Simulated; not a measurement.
# FeCo, PBEsol: a self-consistent calculation at fixed positions

Program: an electronic-structure code (development build), plane waves with its own PAW datasets. The cell is a known structure type with other elements put in, at an estimated volume. It was generated, and needn't be a real material.

## Input

Lengths are in Å, energies in eV and positions fractional. Keys for the starting density, mixing and convergence are left out.

```yaml
crystal:
  lattice:
    - [3.45874494, 1.72937247, 1.72937247]
    - [1.72937247, 3.45874494, 1.72937247]
    - [1.72937247, 1.72937247, 3.45874494]
  atoms:
    - { symbol: Fe, position: [0.0, 0.0, 0.0], spin: 3.45, spin_axis: [0.0, 0.0, 1.0] }
    - { symbol: Co, position: [0.5, 0.5, 0.5], spin: 2.59, spin_axis: [0.86603, 0.0, -0.5] }
kpoints:
  mp_grid: { grid: [8, 8, 8], shift: [0.5, 0.5, 0.5] }
magnetization:
  noncollinear: true
  spin_orbit: false
scf:
  occupations: { method: fermi_dirac, width: 0.0622 }
hamiltonian:
  pseudopotentials: { kind: paw }
  xc: pbesol
basis:
  ecutwfc: 420
```

## Result

The moments were held by a constraint that the input above leaves out: spin_locking {"lock_directions": true}.

- Free energy: -9541.6265 eV per cell, -4770.8133 eV per atom (its zero depends on the PAW datasets)
- Energy extrapolated to zero smearing: -9541.6056 eV per cell
- Valence electrons: 33
- k-points at the start of the run: 60
- Spin: spinor wavefunctions
- Total spin moment of the cell: about (0.4, 0.0, 0.3) μB

Electrons near each atom are the smooth valence density's integral over a sphere (radii in Å: Fe 1.40, Co 1.39). The spheres may overlap, only waves up to 11 Å⁻¹ are summed, and the values aren't ionic charges. The spin moments are the program's own, under a smooth weight round each atom that overlaps its neighbours', so an atom can show some of a neighbour's spin and they needn't add up to the total.

| Atom | Electrons | Spin moment (x, y, z), μB |
|---|---|---|
| Fe 1 | 16.42 | 0.00, 0.00, 0.54 |
| Co 2 | 17.33 | 0.42, 0.00, -0.24 |

Long-wave Fourier components of the smooth valence density, as its integral over the cell times exp(-iG·r), in electrons:

| h k l | d, Å | Re | Im |
|---|---|---|---|
| 1 1 1 | 3.994 | -1.11 | 0.00 |
| 0 0 1 | 2.086 | -1.18 | 0.00 |
| 0 1 0 | 2.086 | -1.18 | 0.00 |
| 1 0 0 | 2.086 | -1.18 | 0.00 |
| 2 2 2 | 1.997 | 17.8 | 0.00 |
| 1 1 0 | 1.997 | 17.8 | 0.00 |
| 0 1 1 | 1.997 | 17.8 | 0.00 |
| 1 0 1 | 1.997 | 17.8 | 0.00 |
| 1 1 2 | 1.729 | 15.4 | 0.00 |
| 1 2 1 | 1.729 | 15.4 | 0.00 |
| 2 1 1 | 1.729 | 15.4 | 0.00 |
| 2 2 1 | 1.587 | -1.16 | 0.00 |
| 2 1 2 | 1.587 | -1.16 | 0.00 |
| 1 2 2 | 1.587 | -1.16 | 0.00 |
